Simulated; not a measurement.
# Ba2Fe2P4O16, r2SCAN: a self-consistent calculation at fixed positions

Program: an electronic-structure code (development build), plane waves with its own PAW datasets. The cell is disordered. It was generated, and needn't be a real material.

## Input

Lengths are in Å, energies in eV and positions fractional. Keys for the starting density, mixing and convergence are left out.

```yaml
crystal:
  lattice:
    - [7.161803, -1.034362, -1.507462]
    - [0.971789, 6.627393, -0.352927]
    - [-1.435601, 1.258811, 8.027462]
  atoms:
    - { symbol: Ba, position: [0.988156, 0.905891, 0.48812] }
    - { symbol: Ba, position: [0.790396, 0.313984, 0.996362] }
    - { symbol: Fe, position: [0.624211, 0.555083, 0.459705] }
    - { symbol: Fe, position: [0.36439, 0.52897, 0.651548] }
    - { symbol: P, position: [0.582818, 0.207559, 0.289217] }
    - { symbol: P, position: [0.390158, 0.621697, 0.106318] }
    - { symbol: P, position: [0.986989, 0.403208, 0.497049] }
    - { symbol: P, position: [0.39633, 0.886075, 0.868954] }
    - { symbol: O, position: [0.422478, 0.163542, 0.707095] }
    - { symbol: O, position: [0.361375, 0.335599, 0.965933] }
    - { symbol: O, position: [0.707017, 0.098835, 0.63253] }
    - { symbol: O, position: [0.431091, 0.2597, 0.477238] }
    - { symbol: O, position: [0.238494, 0.338904, 0.146026] }
    - { symbol: O, position: [0.336197, 0.064726, 0.07078] }
    - { symbol: O, position: [0.098949, 0.692037, 0.131662] }
    - { symbol: O, position: [0.747708, 0.860159, 0.971841] }
    - { symbol: O, position: [0.119317, 0.986641, 0.145498] }
    - { symbol: O, position: [0.598796, 0.919175, 0.160557] }
    - { symbol: O, position: [0.853396, 0.650206, 0.750212] }
    - { symbol: O, position: [0.50741, 0.911389, 0.403463] }
    - { symbol: O, position: [0.096095, 0.484222, 0.791355] }
    - { symbol: O, position: [0.174355, 0.208439, 0.759937] }
    - { symbol: O, position: [0.724641, 0.643876, 0.209018] }
    - { symbol: O, position: [0.510071, 0.904251, 0.646807] }
kpoints:
  mp_grid: { grid: [3, 3, 3], shift: [0.5, 0.0, 0.5] }
magnetization:
  spin_polarized: false
scf:
  occupations: { method: fermi_dirac }
  lower_state_search: "off"
hamiltonian:
  pseudopotentials: { kind: paw }
  xc: r2scan
basis:
  ecutwfc: 500
```

## Result

- Free energy: -32967.9805 eV per cell, -1373.6659 eV per atom (its zero depends on the PAW datasets)
- Energy extrapolated to zero smearing: -32967.6008 eV per cell
- Valence electrons: 168
- k-points at the start of the run: 14
- Spin: not polarised

Electrons near each atom are the smooth valence density's integral over a sphere (radii in Å: Ba 1.40, Fe 1.40, P 1.39, O 0.95). The spheres may overlap, only waves up to 11 Å⁻¹ are summed, and the values aren't ionic charges.

| Atom | Electrons |
|---|---|
| Ba 1 | 7.27 |
| Ba 2 | 7.24 |
| Fe 3 | 14.91 |
| Fe 4 | 14.83 |
| P 5 | 3.85 |
| P 6 | 3.91 |
| P 7 | 3.92 |
| P 8 | 3.93 |
| O 9 | 5.30 |
| O 10 | 5.31 |
| O 11 | 5.24 |
| O 12 | 5.26 |
| O 13 | 5.29 |
| O 14 | 5.27 |
| O 15 | 5.22 |
| O 16 | 5.22 |
| O 17 | 5.21 |
| O 18 | 5.33 |
| O 19 | 5.26 |
| O 20 | 5.27 |
| O 21 | 5.25 |
| O 22 | 5.29 |
| O 23 | 5.35 |
| O 24 | 5.24 |

Long-wave Fourier components of the smooth valence density, as its integral over the cell times exp(-iG·r), in electrons:

| h k l | d, Å | Re | Im |
|---|---|---|---|
| 0 0 1 | 7.576 | -7.80 | 7.71 |
| 1 0 0 | 6.804 | -31.2 | -5.27 |
| 0 1 0 | 6.682 | -9.92 | 0.73 |
| 1 0 -1 | 6.472 | 5.47 | -10.4 |
| 0 1 1 | 5.240 | 20.0 | -13.5 |
| 1 1 0 | 4.880 | -19.0 | 6.76 |
| 0 1 -1 | 4.810 | 2.22 | 4.90 |
| 1 -1 -1 | 4.721 | 4.02 | 3.21 |
| 1 -1 0 | 4.663 | 17.7 | -0.31 |
| 1 1 -1 | 4.580 | -1.36 | 7.08 |
| 1 0 1 | 4.296 | 26.8 | -11.3 |
| 1 0 -2 | 4.049 | 9.99 | 8.46 |
| 0 0 2 | 3.788 | 6.36 | -27.6 |
| 1 1 1 | 3.748 | -24.7 | -1.62 |

This state isn't known to be the ground state.
